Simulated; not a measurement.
# SrCd2Sb2, LDA: a self-consistent calculation at fixed positions

Program: an electronic-structure code (development build), plane waves with its own PAW datasets. The cell is disordered. It was generated, and needn't be a real material.

## Input

Lengths are in Å, energies in eV and positions fractional. Keys for the starting density, mixing and convergence are left out.

```yaml
crystal:
  lattice:
    - [5.0996, 0.243495, -0.64862]
    - [-1.084219, 5.546516, 0.763414]
    - [-0.24341, 0.424248, 5.723195]
  atoms:
    - { symbol: Sr, position: [0.937266, 0.044487, 0.990085] }
    - { symbol: Cd, position: [0.032482, 0.765294, 0.568569] }
    - { symbol: Cd, position: [0.782679, 0.298802, 0.403743] }
    - { symbol: Sb, position: [0.425108, 0.404066, 0.716651] }
    - { symbol: Sb, position: [0.393091, 0.648025, 0.126023] }
kpoints:
  mp_grid: { grid: [4, 3, 3], shift: [0.5, 0.5, 0.5] }
magnetization:
  spin_polarized: false
scf:
  occupations: { method: fermi_dirac }
  lower_state_search: "off"
hamiltonian:
  pseudopotentials: { kind: paw }
  xc: lda
basis:
  ecutwfc: 420
```

## Result

- Free energy: -32352.1878 eV per cell, -6470.4376 eV per atom (its zero depends on the PAW datasets)
- Energy extrapolated to zero smearing: -32352.1498 eV per cell
- Valence electrons: 80
- k-points at the start of the run: 18
- Spin: not polarised

Electrons near each atom are the smooth valence density's integral over a sphere (radii in Å: Sr 1.40, Cd 1.40, Sb 1.40). The spheres may overlap, only waves up to 11 Å⁻¹ are summed, and the values aren't ionic charges.

| Atom | Electrons |
|---|---|
| Sr 1 | 8.02 |
| Cd 2 | 18.68 |
| Cd 3 | 18.70 |
| Sb 4 | 13.04 |
| Sb 5 | 13.03 |

Long-wave Fourier components of the smooth valence density, as its integral over the cell times exp(-iG·r), in electrons:

| h k l | d, Å | Re | Im |
|---|---|---|---|
| 0 0 1 | 5.561 | -16.7 | 1.16 |
| 0 1 0 | 5.525 | -14.2 | 1.62 |
| 1 0 0 | 5.034 | 6.53 | 2.98 |
| 0 1 1 | 4.361 | 3.29 | 3.55 |
| 1 0 -1 | 4.011 | -25.0 | -12.8 |
| 1 -1 0 | 3.986 | -2.18 | -3.99 |
| 1 -1 -1 | 3.698 | 1.99 | 7.53 |
| 0 1 -1 | 3.590 | 7.90 | 3.96 |
| 1 0 1 | 3.504 | -4.90 | -9.04 |
| 1 1 0 | 3.503 | 36.9 | 13.7 |
| 1 1 1 | 3.002 | -21.9 | -15.6 |
| 1 1 -1 | 2.927 | 14.3 | -2.22 |
| 1 -1 1 | 2.918 | 25.4 | 37.7 |
| 0 0 2 | 2.780 | 9.26 | -8.99 |

This state isn't known to be the ground state.
